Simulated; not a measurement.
# Pd2Co2O4, PBE +U: a self-consistent calculation at fixed positions

Program: an electronic-structure code (development build), plane waves with its own PAW datasets. The cell is strained, with displaced atoms. It was generated, and needn't be a real material.

## Input

Lengths are in Å, energies in eV and positions fractional. Keys for the starting density, mixing and convergence are left out.

```yaml
crystal:
  lattice:
    - [4.390909, 2.514533, -0.064962]
    - [-1.416303, 2.43255, 0.00242]
    - [-0.094246, -1.67026, 5.993252]
  atoms:
    - { symbol: Pd, position: [0.013607, 0.941198, 0.988051] }
    - { symbol: Pd, position: [0.488384, 0.389151, 0.951436] }
    - { symbol: Co, position: [0.211518, 0.727794, 0.514733] }
    - { symbol: Co, position: [0.745145, 0.317093, 0.486315] }
    - { symbol: O, position: [0.016508, 0.218667, 0.349288] }
    - { symbol: O, position: [0.586035, 0.698489, 0.305915] }
    - { symbol: O, position: [0.447791, 0.420123, 0.666188] }
    - { symbol: O, position: [0.962981, 0.848156, 0.649451] }
kpoints:
  mp_grid: { grid: [4, 7, 3], shift: [0.5, 0.0, 0.5] }
magnetization:
  spin_polarized: false
scf:
  occupations: { method: fermi_dirac }
  lower_state_search: "off"
hamiltonian:
  pseudopotentials: { kind: paw }
  xc: pbe
  hubbard:
    projectors: all-electron-ortho-atomic
    sites:
      - { species: Co, l: d, u: 6.73, j: 0.93 }
      - { species: Pd, l: d, u: 2.07, j: 0.87 }
basis:
  ecutwfc: 420
```

## Result

- Free energy: -26453.4255 eV per cell, -3306.6782 eV per atom (its zero depends on the PAW datasets)
- Energy extrapolated to zero smearing: -26453.3876 eV per cell
- Valence electrons: 94
- k-points at the start of the run: 42
- Spin: not polarised

Electrons near each atom are the smooth valence density's integral over a sphere (radii in Å: Pd 1.40, Co 1.39, O 0.95). The spheres may overlap, only waves up to 11 Å⁻¹ are summed, and the values aren't ionic charges.

| Atom | Electrons |
|---|---|
| Pd 1 | 17.23 |
| Pd 2 | 17.66 |
| Co 3 | 18.63 |
| Co 4 | 18.29 |
| O 5 | 5.82 |
| O 6 | 5.66 |
| O 7 | 5.87 |
| O 8 | 5.91 |

Eigenvalues of the Hubbard occupation matrices (for one spin):

- Pd 1 4d: 0.69 0.96 0.96 0.98 0.99
- Pd 2 4d: 0.64 0.95 0.97 0.97 0.98
- Co 3 3d: 0.36 0.36 0.98 0.99 0.99
- Co 4 3d: 0.34 0.36 0.99 0.99 0.99

Long-wave Fourier components of the smooth valence density, as its integral over the cell times exp(-iG·r), in electrons:

| h k l | d, Å | Re | Im |
|---|---|---|---|
| 0 0 1 | 5.982 | -11.0 | 5.58 |
| 1 0 0 | 4.991 | 3.97 | -0.22 |
| 1 0 -1 | 4.186 | -9.75 | -0.12 |
| 1 0 1 | 3.555 | 1.05 | -5.59 |
| 0 0 2 | 2.991 | 37.3 | 7.29 |
| 1 0 -2 | 2.775 | 11.3 | 1.62 |
| 0 1 0 | 2.741 | -6.50 | -0.79 |
| 0 1 -1 | 2.739 | 9.88 | -1.50 |
| 2 0 0 | 2.496 | 10.1 | -6.27 |
| 2 0 -1 | 2.451 | 40.0 | 0.71 |
| 1 -1 0 | 2.449 | 5.80 | -12.8 |
| 1 1 -1 | 2.433 | 7.80 | 2.43 |
| 1 0 2 | 2.397 | 1.35 | -5.55 |
| 1 -1 1 | 2.370 | 40.1 | 0.13 |

This state isn't known to be the ground state.
